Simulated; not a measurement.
# S2MgCaBe2Mn2, r2SCAN: a self-consistent calculation at fixed positions

Program: an electronic-structure code (development build), plane waves with its own PAW datasets. The cell is a stack of two films. It was generated, and needn't be a real material.

## Input

Lengths are in Å, energies in eV and positions fractional. Keys for the starting density, mixing and convergence are left out.

```yaml
crystal:
  lattice:
    - [3.524961, 0.140611, -0.083851]
    - [1.640705, -2.977871, -0.115417]
    - [-0.302645, 0.306291, 13.134383]
  atoms:
    - { symbol: S, position: [0.779616, 0.107575, 0.117554] }
    - { symbol: S, position: [0.090812, 0.455207, 0.253555] }
    - { symbol: Mg, position: [0.411228, 0.808824, 0.184252] }
    - { symbol: Ca, position: [0.465789, 0.628259, 0.582211] }
    - { symbol: Be, position: [0.781772, 0.04083, 0.947541] }
    - { symbol: Be, position: [0.132187, 0.297054, 0.783105] }
    - { symbol: Mn, position: [0.821427, 0.98357, 0.727244] }
    - { symbol: Mn, position: [0.109153, 0.348218, 0.428525] }
kpoints:
  mp_grid: { grid: [6, 6, 2], shift: [0.5, 0.5, 0.5] }
magnetization:
  spin_polarized: false
scf:
  occupations: { method: fermi_dirac, width: 0.0258 }
  lower_state_search: "off"
hamiltonian:
  pseudopotentials: { kind: paw }
  xc: r2scan
basis:
  ecutwfc: 500
```

## Result

- Free energy: -13544.8221 eV per cell, -1693.1028 eV per atom (its zero depends on the PAW datasets)
- Energy extrapolated to zero smearing: -13544.8127 eV per cell
- Valence electrons: 66
- k-points at the start of the run: 36
- Spin: not polarised

Electrons near each atom are the smooth valence density's integral over a sphere (radii in Å: S 1.32, Mg 1.40, Ca 1.40, Be 1.31, Mn 1.40). The spheres may overlap, only waves up to 11 Å⁻¹ are summed, and the values aren't ionic charges.

| Atom | Electrons |
|---|---|
| S 1 | 5.69 |
| S 2 | 5.69 |
| Mg 3 | 10.38 |
| Ca 4 | 8.72 |
| Be 5 | 1.25 |
| Be 6 | 2.16 |
| Mn 7 | 14.53 |
| Mn 8 | 14.07 |

Long-wave Fourier components of the smooth valence density, as its integral over the cell times exp(-iG·r), in electrons:

| h k l | d, Å | Re | Im |
|---|---|---|---|
| 0 0 1 | 13.111 | -13.5 | -3.23 |
| 0 0 2 | 6.556 | -11.4 | -10.5 |
| 0 0 3 | 4.370 | -7.93 | -12.9 |
| 0 0 4 | 3.278 | 4.05 | 17.6 |
| 1 0 0 | 3.155 | 4.50 | -0.85 |
| 1 0 -1 | 3.080 | 9.54 | 5.00 |
| 1 0 1 | 3.054 | -19.6 | 8.18 |
| 0 1 0 | 3.038 | 2.85 | 0.27 |
| 0 1 -1 | 2.993 | 12.3 | -4.54 |
| 1 1 0 | 2.940 | -1.17 | -0.50 |
| 0 1 1 | 2.928 | 8.27 | 14.6 |
| 1 1 -1 | 2.910 | 19.9 | -7.16 |
| 1 0 -2 | 2.864 | -6.50 | -22.1 |
| 1 1 1 | 2.829 | -6.95 | 11.5 |

This state isn't known to be the ground state.
